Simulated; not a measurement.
# LiCs2F6Ga, PBE: a self-consistent calculation at fixed positions

Program: an electronic-structure code (development build), plane waves with its own PAW datasets. The cell is strained, with displaced atoms. It was generated, and needn't be a real material.

## Input

Lengths are in Å, energies in eV and positions fractional. Keys for the starting density, mixing and convergence are left out.

```yaml
crystal:
  lattice:
    - [3.283199, 5.502907, 0.033602]
    - [-3.325299, 5.527214, -0.023784]
    - [0.046706, 0.004614, 5.109733]
  atoms:
    - { symbol: Li, position: [0.000985, 0.996338, 0.503497] }
    - { symbol: Cs, position: [0.343725, 0.318198, 0.26696] }
    - { symbol: Cs, position: [0.669592, 0.65081, 0.730054] }
    - { symbol: F, position: [0.142227, 0.149778, 0.73901] }
    - { symbol: F, position: [0.737941, 0.139871, 0.755263] }
    - { symbol: F, position: [0.152346, 0.707226, 0.753156] }
    - { symbol: F, position: [0.279937, 0.842279, 0.235529] }
    - { symbol: F, position: [0.865781, 0.851627, 0.232224] }
    - { symbol: F, position: [0.862753, 0.27974, 0.238799] }
    - { symbol: Ga, position: [0.992723, 0.994109, 0.004652] }
kpoints:
  mp_grid: { grid: [3, 3, 4], shift: [0.5, 0.0, 0.5] }
magnetization:
  spin_polarized: false
scf:
  occupations: { method: fermi_dirac }
  lower_state_search: "off"
hamiltonian:
  pseudopotentials: { kind: paw }
  xc: pbe
basis:
  ecutwfc: 420
```

## Result

- Free energy: -20190.4849 eV per cell, -2019.0485 eV per atom (its zero depends on the PAW datasets)
- Energy extrapolated to zero smearing: -20190.4849 eV per cell
- Valence electrons: 76
- k-points at the start of the run: 18
- Spin: not polarised

Electrons near each atom are the smooth valence density's integral over a sphere (radii in Å: Li 1.40, Cs 1.40, F 0.96, Ga 1.40). The spheres may overlap, only waves up to 11 Å⁻¹ are summed, and the values aren't ionic charges.

| Atom | Electrons |
|---|---|
| Li 1 | 3.48 |
| Cs 2 | 6.68 |
| Cs 3 | 6.68 |
| F 4 | 6.67 |
| F 5 | 6.70 |
| F 6 | 6.67 |
| F 7 | 6.68 |
| F 8 | 6.71 |
| F 9 | 6.68 |
| Ga 10 | 12.49 |

Long-wave Fourier components of the smooth valence density, as its integral over the cell times exp(-iG·r), in electrons:

| h k l | d, Å | Re | Im |
|---|---|---|---|
| 0 1 0 | 5.687 | 20.1 | 0.13 |
| 1 0 0 | 5.650 | 22.1 | 0.18 |
| 1 1 0 | 5.515 | 22.4 | 0.61 |
| 0 0 1 | 5.109 | 8.87 | -0.17 |
| 0 1 -1 | 3.828 | 8.65 | 2.12 |
| 1 0 1 | 3.820 | 8.10 | 1.22 |
| 0 1 1 | 3.774 | 8.97 | 0.27 |
| 1 0 -1 | 3.759 | 9.19 | 0.97 |
| 1 1 1 | 3.752 | 10.5 | 1.35 |
| 1 1 -1 | 3.744 | 7.55 | 1.58 |
| 1 -1 0 | 3.304 | 9.34 | 0.85 |
| 1 2 0 | 3.223 | 8.29 | 2.86 |
| 2 1 0 | 3.203 | 10.1 | 1.72 |
| 0 2 0 | 2.844 | -8.07 | -0.91 |

This state isn't known to be the ground state.
